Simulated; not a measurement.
# Dy2B4C4, r2SCAN: a self-consistent calculation at fixed positions

Program: an electronic-structure code (development build), plane waves with its own PAW datasets. The cell is strained, with displaced atoms. It was generated, and needn't be a real material.

## Input

Lengths are in Å, energies in eV and positions fractional. Keys for the starting density, mixing and convergence are left out.

```yaml
crystal:
  lattice:
    - [5.37821, -0.086676, 0.012102]
    - [-0.086676, 5.358143, -0.0705]
    - [0.008056, -0.046931, 3.60628]
  atoms:
    - { symbol: Dy, position: [0.998377, 0.996011, 0.002547] }
    - { symbol: Dy, position: [0.497478, 0.494027, 0.003155] }
    - { symbol: B, position: [0.360255, 0.861385, 0.495956] }
    - { symbol: B, position: [0.134338, 0.365449, 0.49409] }
    - { symbol: B, position: [0.638928, 0.137262, 0.503408] }
    - { symbol: B, position: [0.868627, 0.640766, 0.495391] }
    - { symbol: C, position: [0.170189, 0.657876, 0.498957] }
    - { symbol: C, position: [0.335934, 0.161016, 0.505886] }
    - { symbol: C, position: [0.834224, 0.342811, 0.486486] }
    - { symbol: C, position: [0.666419, 0.831441, 0.505565] }
kpoints:
  mp_grid: { grid: [4, 4, 5], shift: [0.0, 0.0, 0.5] }
magnetization:
  spin_polarized: false
scf:
  occupations: { method: fermi_dirac }
  lower_state_search: standard
hamiltonian:
  pseudopotentials: { kind: paw }
  xc: r2scan
basis:
  ecutwfc: 500
```

## Result

- Free energy: -22865.0701 eV per cell, -2286.5070 eV per atom (its zero depends on the PAW datasets)
- Energy extrapolated to zero smearing: -22864.7761 eV per cell
- Valence electrons: 68
- k-points at the start of the run: 42
- Spin: not polarised

Electrons near each atom are the smooth valence density's integral over a sphere (radii in Å: Dy 1.40, B 1.15, C 1.06). The spheres may overlap, only waves up to 11 Å⁻¹ are summed, and the values aren't ionic charges.

| Atom | Electrons |
|---|---|
| Dy 1 | 17.94 |
| Dy 2 | 17.94 |
| B 3 | 3.81 |
| B 4 | 3.77 |
| B 5 | 3.75 |
| B 6 | 3.81 |
| C 7 | 4.41 |
| C 8 | 4.26 |
| C 9 | 4.35 |
| C 10 | 4.27 |

Long-wave Fourier components of the smooth valence density, as its integral over the cell times exp(-iG·r), in electrons:

| h k l | d, Å | Re | Im |
|---|---|---|---|
| 1 0 0 | 5.376 | 0.05 | -0.15 |
| 0 1 0 | 5.355 | -0.28 | -0.05 |
| 1 -1 0 | 3.857 | 23.2 | -0.55 |
| 1 1 0 | 3.734 | 22.8 | 1.26 |
| 0 0 1 | 3.605 | 10.1 | -0.70 |
| 0 1 -1 | 3.027 | 0.34 | -0.62 |
| 1 0 1 | 3.000 | 0.08 | -0.25 |
| 1 0 -1 | 2.989 | -0.13 | 0.19 |
| 0 1 1 | 2.955 | 0.09 | 0.04 |
| 2 0 0 | 2.688 | 18.0 | 0.70 |
| 0 2 0 | 2.677 | 18.4 | 1.37 |
| 1 -1 1 | 2.662 | 27.3 | -0.56 |
| 1 1 -1 | 2.614 | 26.9 | 1.60 |
| 1 -1 -1 | 2.606 | 26.7 | -0.25 |

This state isn't known to be the ground state.
